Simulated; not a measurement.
# LaBr2, PBE: a self-consistent calculation at fixed positions

Program: an electronic-structure code (development build), plane waves with its own PAW datasets. The cell is a known structure type with other elements put in, at an estimated volume. It was generated, and needn't be a real material.

## Input

Lengths are in Å, energies in eV and positions fractional. Keys for the starting density, mixing and convergence are left out.

```yaml
crystal:
  lattice:
    - [0.0, 3.672023, 0.0]
    - [3.672023, 0.0, 0.0]
    - [1.836012, 1.836012, -6.539797]
  atoms:
    - { symbol: La, position: [0.0, 0.0, 0.0] }
    - { symbol: Br, position: [0.365, 0.365, 0.27] }
    - { symbol: Br, position: [0.635, 0.635, 0.73] }
kpoints:
  mp_grid: { grid: [5, 5, 3], shift: [0.0, 0.0, 0.0] }
magnetization:
  spin_polarized: false
scf:
  occupations: { method: cold, width: 0.0192 }
  lower_state_search: "off"
hamiltonian:
  pseudopotentials: { kind: paw }
  xc: pbe
basis:
  ecutwfc: 420
```

## Result

- Free energy: -11821.7968 eV per cell, -3940.5989 eV per atom (its zero depends on the PAW datasets)
- Energy extrapolated to zero smearing: -11821.7968 eV per cell
- Valence electrons: 25
- k-points at the start of the run: 24
- Spin: not polarised

Electrons near each atom are the smooth valence density's integral over a sphere (radii in Å: La 1.40, Br 1.40). The spheres may overlap, only waves up to 11 Å⁻¹ are summed, and the values aren't ionic charges.

| Atom | Electrons |
|---|---|
| La 1 | 8.25 |
| Br 2 | 6.12 |
| Br 3 | 6.12 |

Long-wave Fourier components of the smooth valence density, as the integral over the cell of the density times exp(-iG·r), in electrons:

| h k l | d, Å | Re | Im |
|---|---|---|---|
| 0 0 1 | 6.540 | 7.11 | 0.00 |
| 0 1 0 | 3.535 | 0.13 | 0.00 |
| 0 1 1 | 3.535 | 0.13 | 0.00 |
| 1 0 0 | 3.535 | 0.13 | 0.00 |
| 1 0 1 | 3.535 | 0.13 | 0.00 |
| 0 0 2 | 3.270 | -1.65 | 0.00 |
| 0 1 2 | 2.809 | 7.74 | 0.00 |
| 0 1 -1 | 2.809 | 7.74 | 0.00 |
| 1 0 2 | 2.809 | 7.74 | 0.00 |
| 1 0 -1 | 2.809 | 7.74 | 0.00 |
| 1 1 1 | 2.596 | 7.00 | 0.00 |
| 1 -1 0 | 2.596 | 7.00 | 0.00 |
| 1 1 0 | 2.413 | 2.08 | 0.00 |
| 1 -1 1 | 2.413 | 2.08 | 0.00 |

This state isn't known to be the ground state.
